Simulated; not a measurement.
# K4HgP2, PBE: a self-consistent calculation at fixed positions

Program: an electronic-structure code (development build), plane waves with its own PAW datasets. The cell is a known structure type with other elements put in, at an estimated volume. It was generated, and needn't be a real material.

## Input

Lengths are in Å, energies in eV and positions fractional. Keys for the starting density, mixing and convergence are left out.

```yaml
crystal:
  lattice:
    - [5.615425, 0.0, 0.0]
    - [-2.807713, 4.863106, 0.0]
    - [0.0, -3.242067, 9.51116]
  atoms:
    - { symbol: K, position: [0.2075, 0.415, 0.6225] }
    - { symbol: K, position: [0.7925, 0.585, 0.3775] }
    - { symbol: Hg, position: [0.0, 0.0, 0.0] }
    - { symbol: P, position: [0.0933, 0.1866, 0.2799] }
    - { symbol: P, position: [0.9067, 0.8134, 0.7201] }
    - { symbol: K, position: [0.4019, 0.8038, 0.2057] }
    - { symbol: K, position: [0.5981, 0.1962, 0.7943] }
kpoints:
  mp_grid: { grid: [4, 4, 2], shift: [0.0, 0.0, 0.0] }
magnetization:
  spin_polarized: false
scf:
  occupations: { method: methfessel_paxton, width: 0.2724 }
  lower_state_search: "off"
hamiltonian:
  pseudopotentials: { kind: paw }
  xc: pbe
basis:
  ecutwfc: 420
```

## Result

- Free energy: -21478.2559 eV per cell, -3068.3223 eV per atom (its zero depends on the PAW datasets)
- Energy extrapolated to zero smearing: -21478.2631 eV per cell
- Valence electrons: 66
- k-points at the start of the run: 14
- Spin: not polarised

Electrons near each atom are the smooth valence density's integral over a sphere (radii in Å: K 1.40, Hg 1.40, P 1.39). The spheres may overlap, only waves up to 11 Å⁻¹ are summed, and the values aren't ionic charges.

| Atom | Electrons |
|---|---|
| K 1 | 7.84 |
| K 2 | 7.84 |
| Hg 3 | 18.53 |
| P 4 | 4.26 |
| P 5 | 4.26 |
| K 6 | 7.84 |
| K 7 | 7.84 |

Long-wave Fourier components of the smooth valence density, as its integral over the cell times exp(-iG·r), in electrons:

| h k l | d, Å | Re | Im |
|---|---|---|---|
| 0 0 1 | 9.511 | 9.85 | 0.00 |
| 1 -1 0 | 4.794 | 14.9 | 0.00 |
| 0 1 -1 | 4.794 | 14.9 | 0.00 |
| 1 0 0 | 4.794 | 14.9 | 0.00 |
| 0 0 2 | 4.756 | -1.82 | 0.00 |
| 1 -1 1 | 4.603 | 11.7 | 0.00 |
| 0 1 0 | 4.603 | 11.7 | 0.00 |
| 1 0 -1 | 4.603 | 11.7 | 0.00 |
| 0 1 -2 | 4.018 | 7.20 | 0.00 |
| 1 0 1 | 4.018 | 7.20 | 0.00 |
| 1 -1 -1 | 4.018 | 7.20 | 0.00 |
| 0 1 1 | 3.701 | 32.6 | 0.00 |
| 1 0 -2 | 3.701 | 32.6 | 0.00 |
| 1 -1 2 | 3.701 | 32.6 | 0.00 |

This state isn't known to be the ground state.
